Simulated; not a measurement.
# Rb4Na4S4, a composed functional: a self-consistent calculation at fixed positions

Program: an electronic-structure code (development build), plane waves with its own PAW datasets. The cell is a slab in vacuum. It was generated, and needn't be a real material.

## Input

Lengths are in Å, energies in eV and positions fractional. Keys for the starting density, mixing and convergence are left out.

```yaml
crystal:
  lattice:
    - [4.767754, 0.0, 0.0]
    - [-0.014112, -7.638831, 0.0]
    - [0.0, 0.0, 18.815775]
  atoms:
    - { symbol: Rb, position: [0.970446, 0.647271, 0.069635] }
    - { symbol: Rb, position: [0.978968, 0.652685, 0.312164] }
    - { symbol: Rb, position: [0.519772, 0.352126, 0.2001] }
    - { symbol: Rb, position: [0.527388, 0.320619, 0.437314] }
    - { symbol: Na, position: [0.975722, 0.005515, 0.180387] }
    - { symbol: Na, position: [0.998573, 0.009448, 0.436529] }
    - { symbol: Na, position: [0.521907, 0.030932, 0.070734] }
    - { symbol: Na, position: [0.486061, 0.994381, 0.29947] }
    - { symbol: S, position: [0.976426, 0.207989, 0.055723] }
    - { symbol: S, position: [0.032131, 0.244596, 0.319554] }
    - { symbol: S, position: [0.492614, 0.776739, 0.191726] }
    - { symbol: S, position: [0.448472, 0.811758, 0.445859] }
kpoints:
  mp_grid: { grid: [4, 3, 1], shift: [0.0, 0.0, 0.0] }
magnetization:
  spin_polarized: false
scf:
  occupations: { method: fermi_dirac, width: 0.0433 }
  lower_state_search: "off"
hamiltonian:
  pseudopotentials: { kind: paw }
  xc:
    exchange: { pbe: { weight: 1.0, kappa: 0.974, mu: 0.1122 } }
    correlation: lyp
basis:
  ecutwfc: 420
```

## Result

- Free energy: -22243.2799 eV per cell, -1853.6067 eV per atom (its zero depends on the PAW datasets)
- Energy extrapolated to zero smearing: -22243.2799 eV per cell
- Valence electrons: 96
- k-points at the start of the run: 7
- Spin: not polarised

Electrons near each atom are the smooth valence density's integral over a sphere (radii in Å: Rb 1.40, Na 1.40, S 1.32). The spheres may overlap, only waves up to 11 Å⁻¹ are summed, and the values aren't ionic charges.

| Atom | Electrons |
|---|---|
| Rb 1 | 7.44 |
| Rb 2 | 7.46 |
| Rb 3 | 7.46 |
| Rb 4 | 7.44 |
| Na 5 | 8.30 |
| Na 6 | 8.31 |
| Na 7 | 8.32 |
| Na 8 | 8.32 |
| S 9 | 5.18 |
| S 10 | 5.24 |
| S 11 | 5.25 |
| S 12 | 5.14 |

Long-wave Fourier components of the smooth valence density, as its integral over the cell times exp(-iG·r), in electrons:

| h k l | d, Å | Re | Im |
|---|---|---|---|
| 0 0 1 | 18.816 | -0.37 | -62.2 |
| 0 0 2 | 9.408 | -1.58 | -1.10 |
| 0 1 0 | 7.639 | 21.2 | -3.03 |
| 0 1 1 | 7.078 | -1.55 | -12.6 |
| 0 1 -1 | 7.078 | 0.46 | 13.1 |
| 0 0 3 | 6.272 | -2.19 | -20.6 |
| 0 1 2 | 5.930 | 3.61 | -3.53 |
| 0 1 -2 | 5.930 | 0.83 | -1.11 |
| 0 1 3 | 4.847 | -5.93 | -8.37 |
| 0 1 -3 | 4.847 | -0.86 | 6.93 |
| 1 0 0 | 4.768 | 0.11 | 3.51 |
| 0 0 4 | 4.704 | 1.27 | 0.24 |
| 1 0 1 | 4.622 | 5.47 | 4.59 |
| 1 0 -1 | 4.622 | 1.51 | 3.19 |

This state isn't known to be the ground state.
